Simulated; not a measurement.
# BeSe, a composed functional: a self-consistent calculation at fixed positions

Program: an electronic-structure code (development build), plane waves with its own PAW datasets. The cell is a known structure type with other elements put in, at an estimated volume. It was generated, and needn't be a real material.

## Input

Lengths are in Å, energies in eV and positions fractional. Keys for the starting density, mixing and convergence are left out.

```yaml
crystal:
  lattice:
    - [0.0, 2.558411, 2.558411]
    - [2.558411, 0.0, 2.558411]
    - [2.558411, 2.558411, 0.0]
  atoms:
    - { symbol: Be, position: [0.0, 0.0, 0.0] }
    - { symbol: Se, position: [0.25, 0.25, 0.25] }
kpoints:
  mp_grid: { grid: [6, 6, 6], shift: [0.0, 0.0, 0.0] }
magnetization:
  spin_polarized: false
scf:
  occupations: { method: fermi_dirac }
  lower_state_search: "off"
hamiltonian:
  pseudopotentials: { kind: paw }
  xc: { exchange: r2scan, correlation: pbesol }
basis:
  ecutwfc: 500
```

## Result

- Free energy: -5579.9781 eV per cell, -2789.9890 eV per atom (its zero depends on the PAW datasets)
- Energy extrapolated to zero smearing: -5579.9781 eV per cell
- Valence electrons: 18
- k-points at the start of the run: 16
- Spin: not polarised

Electrons near each atom are the smooth valence density's integral over a sphere (radii in Å: Be 1.31, Se 1.40). The spheres may overlap, only waves up to 11 Å⁻¹ are summed, and the values aren't ionic charges.

| Atom | Electrons |
|---|---|
| Be 1 | 2.17 |
| Se 2 | 15.36 |

Long-wave Fourier components of the smooth valence density, as its integral over the cell times exp(-iG·r), in electrons:

| h k l | d, Å | Re | Im |
|---|---|---|---|
| 0 0 1 | 2.954 | 0.52 | -10.9 |
| 0 1 0 | 2.954 | 0.52 | -10.9 |
| 1 0 0 | 2.954 | 0.52 | -10.9 |
| 1 1 1 | 2.954 | 0.52 | 10.9 |
| 0 1 1 | 2.558 | -9.45 | 0.00 |
| 1 0 1 | 2.558 | -9.45 | 0.00 |
| 1 1 0 | 2.558 | -9.45 | 0.00 |
| 0 1 -1 | 1.809 | 6.95 | 0.00 |
| 1 0 -1 | 1.809 | 6.95 | 0.00 |
| 1 1 2 | 1.809 | 6.95 | 0.00 |
| 1 2 1 | 1.809 | 6.95 | 0.00 |
| 1 -1 0 | 1.809 | 6.95 | 0.00 |
| 2 1 1 | 1.809 | 6.95 | 0.00 |
| 0 1 2 | 1.543 | -0.12 | 5.74 |

This state isn't known to be the ground state.
